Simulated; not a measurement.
# Cu2O4Rb2, a composed functional: a self-consistent calculation at fixed positions

Program: an electronic-structure code (development build), plane waves with its own PAW datasets. The cell is strained, with displaced atoms. It was generated, and needn't be a real material.

## Input

Lengths are in Å, energies in eV and positions fractional. Keys for the starting density, mixing and convergence are left out.

```yaml
crystal:
  lattice:
    - [4.843786, -0.000765, -0.011285]
    - [2.422855, -6.201578, 0.064814]
    - [0.01282, 0.063657, -5.593009]
  atoms:
    - { symbol: Cu, position: [0.011724, 0.985214, 0.760486] }
    - { symbol: Cu, position: [0.955112, 0.004786, 0.237267] }
    - { symbol: O, position: [0.100156, 0.792039, 0.012848] }
    - { symbol: O, position: [0.868535, 0.211994, 0.493392] }
    - { symbol: O, position: [0.910226, 0.202403, 0.973697] }
    - { symbol: O, position: [0.138034, 0.783122, 0.488764] }
    - { symbol: Rb, position: [0.283061, 0.371035, 0.728942] }
    - { symbol: Rb, position: [0.682892, 0.617858, 0.276648] }
kpoints:
  mp_grid: { grid: [4, 3, 3], shift: [0.0, 0.0, 0.0] }
magnetization:
  spin_polarized: false
scf:
  occupations: { method: fermi_dirac }
  lower_state_search: "off"
hamiltonian:
  pseudopotentials: { kind: paw }
  xc: { exchange: r2scan, correlation: pbe }
basis:
  ecutwfc: 500
```

## Result

- Free energy: -22088.2770 eV per cell, -2761.0346 eV per atom (its zero depends on the PAW datasets)
- Energy extrapolated to zero smearing: -22088.2749 eV per cell
- Valence electrons: 80
- k-points at the start of the run: 19
- Spin: not polarised

Electrons near each atom are the smooth valence density's integral over a sphere (radii in Å: Cu 1.40, O 0.95, Rb 1.40). The spheres may overlap, only waves up to 11 Å⁻¹ are summed, and the values aren't ionic charges.

| Atom | Electrons |
|---|---|
| Cu 1 | 19.32 |
| Cu 2 | 19.24 |
| O 3 | 5.64 |
| O 4 | 5.57 |
| O 5 | 5.63 |
| O 6 | 5.57 |
| Rb 7 | 7.50 |
| Rb 8 | 7.50 |

Long-wave Fourier components of the smooth valence density, as the integral over the cell of the density times exp(-iG·r), in electrons:

| h k l | d, Å | Re | Im |
|---|---|---|---|
| 0 1 0 | 6.200 | 30.4 | 0.83 |
| 0 0 1 | 5.592 | 0.33 | -0.12 |
| 1 1 0 | 4.512 | 44.9 | 3.47 |
| 1 0 0 | 4.511 | 44.7 | 2.52 |
| 0 1 -1 | 4.200 | -3.35 | -0.18 |
| 0 1 1 | 4.106 | 11.5 | 0.27 |
| 1 0 1 | 3.533 | 18.3 | 1.56 |
| 1 1 -1 | 3.518 | 6.20 | 1.47 |
| 1 1 1 | 3.505 | -2.79 | -0.40 |
| 1 0 -1 | 3.490 | -9.70 | -1.56 |
| 1 2 0 | 3.145 | 30.8 | 6.25 |
| 1 -1 0 | 3.144 | 27.9 | 2.94 |
| 0 2 0 | 3.100 | 12.7 | 1.29 |
| 0 0 2 | 2.796 | -17.8 | 1.56 |

This state isn't known to be the ground state.
